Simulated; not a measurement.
# Mn4Co4Si4, PBE: a self-consistent calculation at fixed positions

Program: an electronic-structure code (development build), plane waves with its own PAW datasets. The cell is strained, with displaced atoms. It was generated, and needn't be a real material.

## Input

Lengths are in Å, energies in eV and positions fractional. Keys for the starting density, mixing and convergence are left out.

```yaml
crystal:
  lattice:
    - [5.750596, -0.000939, 0.02995]
    - [-0.000595, 3.606014, 0.026182]
    - [0.035272, 0.048612, 6.841159]
  atoms:
    - { symbol: Mn, position: [0.999397, 0.245815, 0.174992] }
    - { symbol: Mn, position: [0.500554, 0.741035, 0.680867] }
    - { symbol: Mn, position: [0.503204, 0.262063, 0.31569] }
    - { symbol: Mn, position: [0.996085, 0.747756, 0.80146] }
    - { symbol: Co, position: [0.144686, 0.242566, 0.553066] }
    - { symbol: Co, position: [0.362458, 0.74859, 0.053062] }
    - { symbol: Co, position: [0.634798, 0.24903, 0.941364] }
    - { symbol: Co, position: [0.866956, 0.73698, 0.445825] }
    - { symbol: Si, position: [0.748874, 0.246478, 0.61579] }
    - { symbol: Si, position: [0.745466, 0.75282, 0.118225] }
    - { symbol: Si, position: [0.250548, 0.260129, 0.888737] }
    - { symbol: Si, position: [0.248341, 0.751827, 0.392028] }
kpoints:
  mp_grid: { grid: [3, 5, 3], shift: [0.5, 0.5, 0.0] }
magnetization:
  spin_polarized: false
scf:
  occupations: { method: fermi_dirac }
  lower_state_search: "off"
hamiltonian:
  pseudopotentials: { kind: paw }
  xc: pbe
basis:
  ecutwfc: 420
```

## Result

- Free energy: -38646.0607 eV per cell, -3220.5051 eV per atom (its zero depends on the PAW datasets)
- Energy extrapolated to zero smearing: -38645.7577 eV per cell
- Valence electrons: 144
- k-points at the start of the run: 23
- Spin: not polarised

Electrons near each atom are the smooth valence density's integral over a sphere (radii in Å: Mn 1.40, Co 1.39, Si 1.40). The spheres may overlap, only waves up to 11 Å⁻¹ are summed, and the values aren't ionic charges.

| Atom | Electrons |
|---|---|
| Mn 1 | 14.70 |
| Mn 2 | 14.77 |
| Mn 3 | 14.73 |
| Mn 4 | 14.72 |
| Co 5 | 17.36 |
| Co 6 | 17.31 |
| Co 7 | 17.32 |
| Co 8 | 17.35 |
| Si 9 | 4.15 |
| Si 10 | 4.10 |
| Si 11 | 4.15 |
| Si 12 | 4.21 |

Long-wave Fourier components of the smooth valence density, as the integral over the cell of the density times exp(-iG·r), in electrons:

| h k l | d, Å | Re | Im |
|---|---|---|---|
| 0 0 1 | 6.840 | -0.93 | 1.10 |
| 1 0 0 | 5.750 | -0.50 | -0.21 |
| 1 0 1 | 4.424 | -16.2 | 0.50 |
| 1 0 -1 | 4.379 | -15.8 | 0.29 |
| 0 1 0 | 3.606 | -1.94 | -0.01 |
| 0 0 2 | 3.420 | 12.1 | -1.83 |
| 0 1 1 | 3.209 | -17.6 | -1.21 |
| 0 1 -1 | 3.171 | 19.5 | -1.92 |
| 1 -1 0 | 3.055 | 1.49 | -1.84 |
| 1 1 0 | 3.054 | 0.95 | -0.18 |
| 1 0 2 | 2.953 | -20.8 | -3.52 |
| 1 0 -2 | 2.926 | 19.6 | 0.12 |
| 2 0 0 | 2.875 | 29.0 | 0.27 |
| 1 1 1 | 2.807 | 31.1 | -0.99 |

This state isn't known to be the ground state. Spin polarisation was switched off, and a magnetic state may lie much lower.
